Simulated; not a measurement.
# O6PtNa2H6, PBE: a self-consistent calculation at fixed positions

Program: an electronic-structure code (development build), plane waves with its own PAW datasets. The cell is disordered. It was generated, and needn't be a real material.

## Input

Lengths are in Å, energies in eV and positions fractional. Keys for the starting density, mixing and convergence are left out.

```yaml
crystal:
  lattice:
    - [3.985722, 1.407296, -0.647436]
    - [-3.823537, 4.748884, 0.468171]
    - [-0.455503, 0.256581, 6.552449]
  atoms:
    - { symbol: O, position: [0.963545, 0.270514, 0.767966] }
    - { symbol: O, position: [0.75038, 0.966168, 0.567706] }
    - { symbol: O, position: [0.829877, 0.474826, 0.540833] }
    - { symbol: O, position: [0.846359, 0.613873, 0.785332] }
    - { symbol: O, position: [0.344158, 0.591239, 0.701702] }
    - { symbol: O, position: [0.87452, 0.012277, 0.977748] }
    - { symbol: Pt, position: [0.358918, 0.145302, 0.637757] }
    - { symbol: Na, position: [0.498811, 0.132758, 0.185548] }
    - { symbol: Na, position: [0.238518, 0.560506, 0.267456] }
    - { symbol: H, position: [0.36786, 0.366144, 0.873012] }
    - { symbol: H, position: [0.697922, 0.824841, 0.80066] }
    - { symbol: H, position: [0.096364, 0.897123, 0.869821] }
    - { symbol: H, position: [0.713088, 0.342793, 0.884278] }
    - { symbol: H, position: [0.718839, 0.645588, 0.09406] }
    - { symbol: H, position: [0.924866, 0.946877, 0.240893] }
kpoints:
  mp_grid: { grid: [5, 3, 3], shift: [0.5, 0.5, 0.0] }
magnetization:
  spin_polarized: false
scf:
  occupations: { method: fermi_dirac }
  lower_state_search: "off"
hamiltonian:
  pseudopotentials: { kind: paw }
  xc: pbe
basis:
  ecutwfc: 420
```

## Result

- Free energy: -18968.9204 eV per cell, -1264.5947 eV per atom (its zero depends on the PAW datasets)
- Energy extrapolated to zero smearing: -18968.7881 eV per cell
- Valence electrons: 78
- k-points at the start of the run: 23
- Spin: not polarised

Electrons near each atom are the smooth valence density's integral over a sphere (radii in Å: O 0.95, Pt 1.40, Na 1.40, H 0.66). The spheres may overlap, only waves up to 11 Å⁻¹ are summed, and the values aren't ionic charges.

| Atom | Electrons |
|---|---|
| O 1 | 5.33 |
| O 2 | 5.33 |
| O 3 | 5.28 |
| O 4 | 5.28 |
| O 5 | 5.26 |
| O 6 | 5.37 |
| Pt 7 | 16.54 |
| Na 8 | 8.24 |
| Na 9 | 8.16 |
| H 10 | 0.48 |
| H 11 | 0.42 |
| H 12 | 0.45 |
| H 13 | 0.49 |
| H 14 | 0.50 |
| H 15 | 0.45 |

Long-wave Fourier components of the smooth valence density, as its integral over the cell times exp(-iG·r), in electrons:

| h k l | d, Å | Re | Im |
|---|---|---|---|
| 0 0 1 | 6.412 | -10.0 | 18.7 |
| 0 1 0 | 5.731 | 3.67 | -13.1 |
| 0 1 1 | 4.473 | 8.02 | 5.02 |
| 0 1 -1 | 4.097 | -2.65 | 2.03 |
| 1 0 0 | 3.969 | -4.19 | -2.02 |
| 1 -1 0 | 3.895 | -2.49 | -3.16 |
| 1 -1 -1 | 3.711 | -2.64 | -3.08 |
| 1 0 -1 | 3.652 | 8.94 | -0.09 |
| 0 0 2 | 3.206 | -14.5 | -17.1 |
| 1 0 1 | 3.152 | 0.74 | 9.21 |
| 1 -1 1 | 3.045 | 6.59 | 12.0 |
| 0 1 2 | 2.909 | 0.55 | -8.86 |
| 0 2 0 | 2.865 | 11.7 | -24.0 |
| 1 1 0 | 2.864 | -11.2 | 11.1 |

This state isn't known to be the ground state.
